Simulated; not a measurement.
# Re2Pb2Cl2O8, r2SCAN: a self-consistent calculation at fixed positions

Program: an electronic-structure code (development build), plane waves with its own PAW datasets. The cell is disordered. It was generated, and needn't be a real material.

## Input

Lengths are in Å, energies in eV and positions fractional. Keys for the starting density, mixing and convergence are left out.

```yaml
crystal:
  lattice:
    - [6.299105, 0.01366, 0.53551]
    - [1.059906, 6.38761, 0.546351]
    - [0.006158, -0.855818, 6.107376]
  atoms:
    - { symbol: Re, position: [0.542294, 0.481205, 0.123474] }
    - { symbol: Re, position: [0.704761, 0.011309, 0.816991] }
    - { symbol: Pb, position: [0.070874, 0.780064, 0.114362] }
    - { symbol: Pb, position: [0.198603, 0.101242, 0.733661] }
    - { symbol: Cl, position: [0.840359, 0.552064, 0.458311] }
    - { symbol: Cl, position: [0.179306, 0.275295, 0.300516] }
    - { symbol: O, position: [0.398411, 0.435762, 0.724555] }
    - { symbol: O, position: [0.066821, 0.549734, 0.740452] }
    - { symbol: O, position: [0.923991, 0.072375, 0.432886] }
    - { symbol: O, position: [0.973453, 0.401219, 0.017679] }
    - { symbol: O, position: [0.54621, 0.817267, 0.413516] }
    - { symbol: O, position: [0.630396, 0.275062, 0.487572] }
    - { symbol: O, position: [0.283465, 0.702228, 0.560245] }
    - { symbol: O, position: [0.534437, 0.084503, 0.240252] }
kpoints:
  mp_grid: { grid: [3, 3, 3], shift: [0.5, 0.5, 0.5] }
magnetization:
  spin_polarized: false
scf:
  occupations: { method: fermi_dirac }
  lower_state_search: "off"
hamiltonian:
  pseudopotentials: { kind: paw }
  xc: r2scan
basis:
  ecutwfc: 500
```

## Result

- Free energy: -52276.0706 eV per cell, -3734.0050 eV per atom (its zero depends on the PAW datasets)
- Energy extrapolated to zero smearing: -52275.7887 eV per cell
- Valence electrons: 120
- k-points at the start of the run: 14
- Spin: not polarised

Electrons near each atom are the smooth valence density's integral over a sphere (radii in Å: Re 1.40, Pb 1.40, Cl 1.28, O 0.95). The spheres may overlap, only waves up to 11 Å⁻¹ are summed, and the values aren't ionic charges.

| Atom | Electrons |
|---|---|
| Re 1 | 12.70 |
| Re 2 | 12.81 |
| Pb 3 | 11.73 |
| Pb 4 | 11.73 |
| Cl 5 | 5.99 |
| Cl 6 | 6.02 |
| O 7 | 5.22 |
| O 8 | 5.25 |
| O 9 | 5.33 |
| O 10 | 5.33 |
| O 11 | 5.23 |
| O 12 | 5.20 |
| O 13 | 5.23 |
| O 14 | 5.23 |

Long-wave Fourier components of the smooth valence density, as its integral over the cell times exp(-iG·r), in electrons:

| h k l | d, Å | Re | Im |
|---|---|---|---|
| 0 1 0 | 6.386 | -0.27 | -5.96 |
| 1 0 0 | 6.200 | -0.48 | -1.60 |
| 0 0 1 | 6.130 | -1.79 | 0.87 |
| 1 1 0 | 4.904 | 5.39 | 10.8 |
| 0 1 -1 | 4.583 | -9.37 | -7.09 |
| 1 0 1 | 4.583 | 10.2 | 5.20 |
| 0 1 1 | 4.278 | -0.06 | 10.9 |
| 1 0 -1 | 4.165 | -1.90 | -4.11 |
| 1 -1 0 | 4.100 | -0.53 | -0.69 |
| 1 1 1 | 3.872 | -3.65 | 2.11 |
| 1 1 -1 | 3.788 | 5.49 | 14.3 |
| 1 -1 1 | 3.591 | -7.80 | -6.64 |
| 1 -1 -1 | 3.251 | 10.8 | -4.71 |
| 0 2 0 | 3.193 | 13.5 | -5.32 |

This state isn't known to be the ground state.
